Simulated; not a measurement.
# O6YSr2, r2SCAN: a self-consistent calculation at fixed positions

Program: an electronic-structure code (development build), plane waves with its own PAW datasets. The cell is a crystal's, with a point defect. It was generated, and needn't be a real material.

## Input

Lengths are in Å, energies in eV and positions fractional. Keys for the starting density, mixing and convergence are left out.

```yaml
crystal:
  lattice:
    - [-0.003748, 4.061714, 4.016539]
    - [4.091462, -0.022945, 4.035737]
    - [4.096036, 4.085485, -0.027518]
  atoms:
    - { symbol: O, position: [0.801501, 0.204824, 0.233753] }
    - { symbol: O, position: [0.281411, 0.759291, 0.22428] }
    - { symbol: O, position: [0.20468, 0.725737, 0.798484] }
    - { symbol: O, position: [0.75775, 0.255024, 0.723772] }
    - { symbol: O, position: [0.246229, 0.258362, 0.751845] }
    - { symbol: O, position: [0.805781, 0.734942, 0.241633] }
    - { symbol: "Y", position: [0.500595, 0.498853, 0.490677] }
    - { symbol: Sr, position: [0.270238, 0.201984, 0.256911] }
    - { symbol: Sr, position: [0.742122, 0.774513, 0.74262] }
kpoints:
  mp_grid: { grid: [4, 4, 4], shift: [0.5, 0.5, 0.0] }
magnetization:
  spin_polarized: false
scf:
  occupations: { method: fermi_dirac }
  lower_state_search: "off"
hamiltonian:
  pseudopotentials: { kind: paw }
  xc: r2scan
total_charge: -1
basis:
  ecutwfc: 500
```

## Result

- Free energy: -14372.6606 eV per cell, -1596.9623 eV per atom (its zero depends on the PAW datasets)
- Energy extrapolated to zero smearing: -14372.5098 eV per cell
- Valence electrons: 68
- k-points at the start of the run: 32
- Spin: not polarised

Electrons near each atom are the smooth valence density's integral over a sphere (radii in Å: O 0.95, Y 1.40, Sr 1.40). The spheres may overlap, only waves up to 11 Å⁻¹ are summed, and the values aren't ionic charges.

| Atom | Electrons |
|---|---|
| O 1 | 5.49 |
| O 2 | 5.59 |
| O 3 | 5.50 |
| O 4 | 5.58 |
| O 5 | 5.58 |
| O 6 | 5.47 |
| Y 7 | 9.87 |
| Sr 8 | 8.00 |
| Sr 9 | 8.00 |

Long-wave Fourier components of the smooth valence density, as its integral over the cell times exp(-iG·r), in electrons:

| h k l | d, Å | Re | Im |
|---|---|---|---|
| 0 0 1 | 4.725 | -5.81 | -0.63 |
| 0 1 0 | 4.718 | -4.60 | 0.26 |
| 1 0 0 | 4.688 | -4.43 | -0.23 |
| 1 1 1 | 4.682 | -9.49 | -0.70 |
| 0 1 1 | 4.096 | 5.70 | 0.04 |
| 1 0 1 | 4.085 | 4.88 | -2.30 |
| 1 1 0 | 4.040 | 4.80 | 1.32 |
| 1 1 2 | 2.893 | 5.33 | -1.25 |
| 1 -1 0 | 2.892 | 5.03 | 0.10 |
| 0 1 -1 | 2.889 | 4.45 | 4.88 |
| 1 0 -1 | 2.879 | 6.10 | -2.24 |
| 1 2 1 | 2.873 | 5.07 | -1.03 |
| 2 1 1 | 2.856 | 5.33 | 4.38 |
| 0 1 2 | 2.470 | -7.74 | -0.65 |

This state isn't known to be the ground state.
